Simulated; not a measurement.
# CdBr2, PBE: a self-consistent calculation at fixed positions

Program: an electronic-structure code (development build), plane waves with its own PAW datasets. The cell is strained, with displaced atoms. It was generated, and needn't be a real material.

## Input

Lengths are in Å, energies in eV and positions fractional. Keys for the starting density, mixing and convergence are left out.

```yaml
crystal:
  lattice:
    - [1.93754, 3.460439, 0.052046]
    - [-2.084583, 3.545335, 0.1368]
    - [-0.084518, -2.163475, 5.970294]
  atoms:
    - { symbol: Cd, position: [0.977253, 0.023003, 0.980756] }
    - { symbol: Br, position: [0.23251, 0.208875, 0.704227] }
    - { symbol: Br, position: [0.675745, 0.756236, 0.197953] }
kpoints:
  mp_grid: { grid: [5, 5, 3], shift: [0.0, 0.5, 0.0] }
magnetization:
  spin_polarized: false
scf:
  occupations: { method: fermi_dirac }
  lower_state_search: "off"
hamiltonian:
  pseudopotentials: { kind: paw }
  xc: pbe
basis:
  ecutwfc: 420
```

## Result

- Free energy: -13823.1478 eV per cell, -4607.7159 eV per atom (its zero depends on the PAW datasets)
- Energy extrapolated to zero smearing: -13823.1478 eV per cell
- Valence electrons: 34
- k-points at the start of the run: 38
- Spin: not polarised

Electrons near each atom are the smooth valence density's integral over a sphere (radii in Å: Cd 1.40, Br 1.40). The spheres may overlap, only waves up to 11 Å⁻¹ are summed, and the values aren't ionic charges.

| Atom | Electrons |
|---|---|
| Cd 1 | 18.67 |
| Br 2 | 6.08 |
| Br 3 | 6.15 |

Long-wave Fourier components of the smooth valence density, as its integral over the cell times exp(-iG·r), in electrons:

| h k l | d, Å | Re | Im |
|---|---|---|---|
| 0 0 1 | 6.023 | 17.8 | 2.28 |
| 0 1 0 | 3.522 | 15.7 | -2.00 |
| 1 1 -1 | 3.399 | 14.4 | -1.75 |
| 1 0 0 | 3.359 | 13.0 | 1.68 |
| 1 1 0 | 3.322 | 8.00 | -2.69 |
| 0 1 -1 | 3.231 | 7.29 | -2.43 |
| 1 0 -1 | 3.211 | 7.62 | 0.42 |
| 0 0 2 | 3.011 | 8.43 | -0.08 |
| 0 1 1 | 2.880 | 17.9 | 1.78 |
| 1 0 1 | 2.717 | 15.9 | 5.81 |
| 1 1 -2 | 2.695 | 16.5 | -3.97 |
| 1 1 1 | 2.584 | 11.7 | 1.24 |
| 1 0 -2 | 2.497 | 12.1 | -1.30 |
| 0 1 -2 | 2.453 | 9.99 | -3.97 |

This state isn't known to be the ground state.
